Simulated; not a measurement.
# Al3Y3Ge2Ni, r2SCAN: a self-consistent calculation at fixed positions

Program: an electronic-structure code (development build), plane waves with its own PAW datasets. The cell is strained, with displaced atoms. It was generated, and needn't be a real material.

## Input

Lengths are in Å, energies in eV and positions fractional. Keys for the starting density, mixing and convergence are left out.

```yaml
crystal:
  lattice:
    - [3.47775, 6.196203, 0.0193]
    - [-3.292582, 6.089296, -0.004074]
    - [0.013983, 0.005259, 3.980219]
  atoms:
    - { symbol: Al, position: [0.207625, 0.781642, 0.495563] }
    - { symbol: Al, position: [0.799737, 0.989299, 0.52673] }
    - { symbol: Al, position: [0.988699, 0.245008, 0.472201] }
    - { symbol: "Y", position: [0.604811, 0.387427, 0.001986] }
    - { symbol: "Y", position: [0.42335, 0.992157, 0.983442] }
    - { symbol: "Y", position: [0.985343, 0.610456, 0.994018] }
    - { symbol: Ge, position: [0.321156, 0.328344, 0.542838] }
    - { symbol: Ge, position: [0.648238, 0.66857, 0.505681] }
    - { symbol: Ni, position: [0.992941, 0.988631, 0.986387] }
kpoints:
  mp_grid: { grid: [3, 3, 5], shift: [0.0, 0.0, 0.5] }
magnetization:
  spin_polarized: false
scf:
  occupations: { method: fermi_dirac }
  lower_state_search: "off"
hamiltonian:
  pseudopotentials: { kind: paw }
  xc: r2scan
basis:
  ecutwfc: 500
```

## Result

- Free energy: -27657.6481 eV per cell, -3073.0720 eV per atom (its zero depends on the PAW datasets)
- Energy extrapolated to zero smearing: -27657.5729 eV per cell
- Valence electrons: 88
- k-points at the start of the run: 23
- Spin: not polarised

Electrons near each atom are the smooth valence density's integral over a sphere (radii in Å: Al 1.40, Y 1.40, Ge 1.40, Ni 1.38). The spheres may overlap, only waves up to 11 Å⁻¹ are summed, and the values aren't ionic charges.

| Atom | Electrons |
|---|---|
| Al 1 | 2.29 |
| Al 2 | 2.41 |
| Al 3 | 2.21 |
| Y 4 | 8.99 |
| Y 5 | 9.03 |
| Y 6 | 9.06 |
| Ge 7 | 13.21 |
| Ge 8 | 13.28 |
| Ni 9 | 18.03 |

Long-wave Fourier components of the smooth valence density, as its integral over the cell times exp(-iG·r), in electrons:

| h k l | d, Å | Re | Im |
|---|---|---|---|
| 1 1 0 | 6.141 | 0.71 | 1.68 |
| 1 0 0 | 6.006 | 0.97 | 1.75 |
| 0 1 0 | 5.852 | 2.39 | 1.53 |
| 0 0 1 | 3.980 | 10.5 | 5.59 |
| 2 1 0 | 3.552 | 27.9 | 17.5 |
| 1 2 0 | 3.456 | 26.8 | -6.74 |
| 1 -1 0 | 3.384 | 26.3 | -10.1 |
| 1 1 1 | 3.344 | 17.1 | 2.30 |
| 1 1 -1 | 3.336 | 21.3 | 4.99 |
| 1 0 1 | 3.329 | 21.9 | 2.16 |
| 1 0 -1 | 3.307 | 17.3 | 3.23 |
| 0 1 -1 | 3.298 | 18.2 | 0.59 |
| 0 1 1 | 3.284 | 21.5 | 1.33 |
| 2 2 0 | 3.070 | 13.2 | 1.61 |

This state isn't known to be the ground state.
